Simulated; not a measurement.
# O3CuF, a composed functional: a self-consistent calculation at fixed positions

Program: an electronic-structure code (development build), plane waves with its own PAW datasets. The system is an isolated atom, molecule or cluster in a periodic box.

## Input

Lengths are in Å, energies in eV and positions fractional. Keys for the starting density, mixing and convergence are left out.

```yaml
crystal:
  lattice:
    - [14.681686, 0.0, 0.0]
    - [0.0, 14.681686, 0.0]
    - [0.0, 0.0, 14.681686]
  atoms:
    - { symbol: O, position: [0.586298299, 0.401496879, 0.491962649] }
    - { symbol: Cu, position: [0.5, 0.5, 0.5] }
    - { symbol: O, position: [0.414009652, 0.59386583, 0.501335359] }
    - { symbol: O, position: [0.573265689, 0.552527101, 0.400956657] }
    - { symbol: F, position: [0.448579008, 0.456855399, 0.615722736] }
kpoints:
  mp_grid: { grid: [1, 1, 1], shift: [0.0, 0.0, 0.0] }
magnetization:
  spin_polarized: false
scf:
  occupations: { method: fermi_dirac }
  lower_state_search: "off"
hamiltonian:
  pseudopotentials: { kind: paw }
  xc: { exchange: pbe, correlation: lda }
basis:
  ecutwfc: 420
```

## Result

- Free energy: -9186.2590 eV per cell, -1837.2518 eV per atom (its zero depends on the PAW datasets)
- Energy extrapolated to zero smearing: -9186.0258 eV per cell
- Valence electrons: 44
- k-points at the start of the run: 1
- Spin: not polarised

Electrons near each atom are the smooth valence density's integral over a sphere (radii in Å: O 0.95, Cu 1.40, F 0.96). The spheres may overlap, only waves up to 11 Å⁻¹ are summed, and the values aren't ionic charges.

| Atom | Electrons |
|---|---|
| O 1 | 5.19 |
| Cu 2 | 18.81 |
| O 3 | 5.22 |
| O 4 | 5.18 |
| F 5 | 6.51 |

Long-wave Fourier components of the smooth valence density, as its integral over the cell times exp(-iG·r), in electrons:

| h k l | d, Å | Re | Im |
|---|---|---|---|
| 0 0 1 | 14.682 | -40.4 | 0.99 |
| 0 1 0 | 14.682 | -40.7 | -0.10 |
| 1 0 0 | 14.682 | -40.6 | 0.42 |
| 0 1 1 | 10.382 | 39.5 | -1.07 |
| 0 1 -1 | 10.382 | 35.1 | 1.03 |
| 1 0 1 | 10.382 | 40.6 | -1.61 |
| 1 0 -1 | 10.382 | 34.2 | 0.66 |
| 1 1 0 | 10.382 | 39.8 | -0.11 |
| 1 -1 0 | 10.382 | 35.7 | -0.48 |
| 1 1 1 | 8.476 | -42.0 | 1.50 |
| 1 1 -1 | 8.476 | -32.0 | -0.89 |
| 1 -1 1 | 8.476 | -33.4 | 1.57 |
| 1 -1 -1 | 8.476 | -31.4 | -0.75 |
| 0 0 2 | 7.341 | 31.6 | -0.90 |

This state isn't known to be the ground state.
